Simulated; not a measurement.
# HoS2Rb, revPBE with spin-orbit coupling: a self-consistent calculation at fixed positions

Program: an electronic-structure code (development build), plane waves with its own PAW datasets. The cell is strained, with displaced atoms. It was generated, and needn't be a real material.

## Input

Lengths are in Å, energies in eV and positions fractional. Keys for the starting density, mixing and convergence are left out.

```yaml
crystal:
  lattice:
    - [1.955054, 3.37314, 0.036114]
    - [-1.955755, 3.373544, 0.023293]
    - [0.024417, -2.1842, 7.328681]
  atoms:
    - { symbol: Ho, position: [0.508583, 0.51005, 0.497896], spin: 4, spin_axis: [0.98739, -0.08123, -0.13586] }
    - { symbol: S, position: [0.311325, 0.178521, 0.69227] }
    - { symbol: S, position: [0.786223, 0.788757, 0.305363] }
    - { symbol: Rb, position: [0.959724, 0.996194, 0.007243] }
kpoints:
  mp_grid: { grid: [5, 5, 3], shift: [0.5, 0.0, 0.0] }
magnetization:
  noncollinear: true
  spin_orbit: true
scf:
  occupations: { method: fermi_dirac }
hamiltonian:
  pseudopotentials: { kind: paw_fr }
  xc: revpbe
basis:
  ecutwfc: 420
```

## Result

- Free energy: -16428.7151 eV per cell, -4107.1788 eV per atom (its zero depends on the PAW datasets)
- Energy extrapolated to zero smearing: -16428.7084 eV per cell
- Valence electrons: 42
- k-points at the start of the run: 75
- Spin: spinor wavefunctions
- Total spin moment of the cell: about (3.0, -2.3, 0.3) μB

Electrons near each atom are the smooth valence density's integral over a sphere (radii in Å: Ho 1.40, S 1.32, Rb 1.40). The spheres may overlap, only waves up to 11 Å⁻¹ are summed, and the values aren't ionic charges. The spin moments are the program's own, under a smooth weight round each atom that overlaps its neighbours', so an atom can show some of a neighbour's spin and they needn't add up to the total.

| Atom | Electrons | Spin moment (x, y, z), μB |
|---|---|---|
| Ho 1 | 18.94 | 2.80, -2.11, 0.27 |
| S 2 | 5.50 | 0.04, -0.03, 0.00 |
| S 3 | 5.50 | 0.03, -0.03, 0.00 |
| Rb 4 | 7.54 | 0.00, 0.00, 0.00 |

Long-wave Fourier components of the smooth valence density, as its integral over the cell times exp(-iG·r), in electrons:

| h k l | d, Å | Re | Im |
|---|---|---|---|
| 0 0 1 | 7.348 | -15.2 | -0.62 |
| 0 0 2 | 3.674 | 14.8 | -0.15 |
| 1 0 0 | 3.351 | -10.3 | 2.12 |
| 0 1 0 | 3.346 | -7.38 | 1.27 |
| 1 1 -1 | 3.325 | -9.16 | 3.24 |
| 1 1 0 | 3.241 | 12.7 | 0.81 |
| 0 1 -1 | 3.232 | 12.5 | -1.36 |
| 1 0 -1 | 3.221 | 13.2 | 2.12 |
| 1 0 1 | 2.902 | 21.8 | -1.18 |
| 0 1 1 | 2.888 | 20.9 | -0.30 |
| 1 1 -2 | 2.854 | 20.9 | -1.44 |
| 1 1 1 | 2.702 | -6.37 | 1.62 |
| 0 1 -2 | 2.680 | -7.28 | 1.66 |
| 1 0 -2 | 2.665 | -6.12 | 1.19 |

This state isn't known to be the ground state. An open f shell has many self-consistent states, and a run often ends in a higher one.
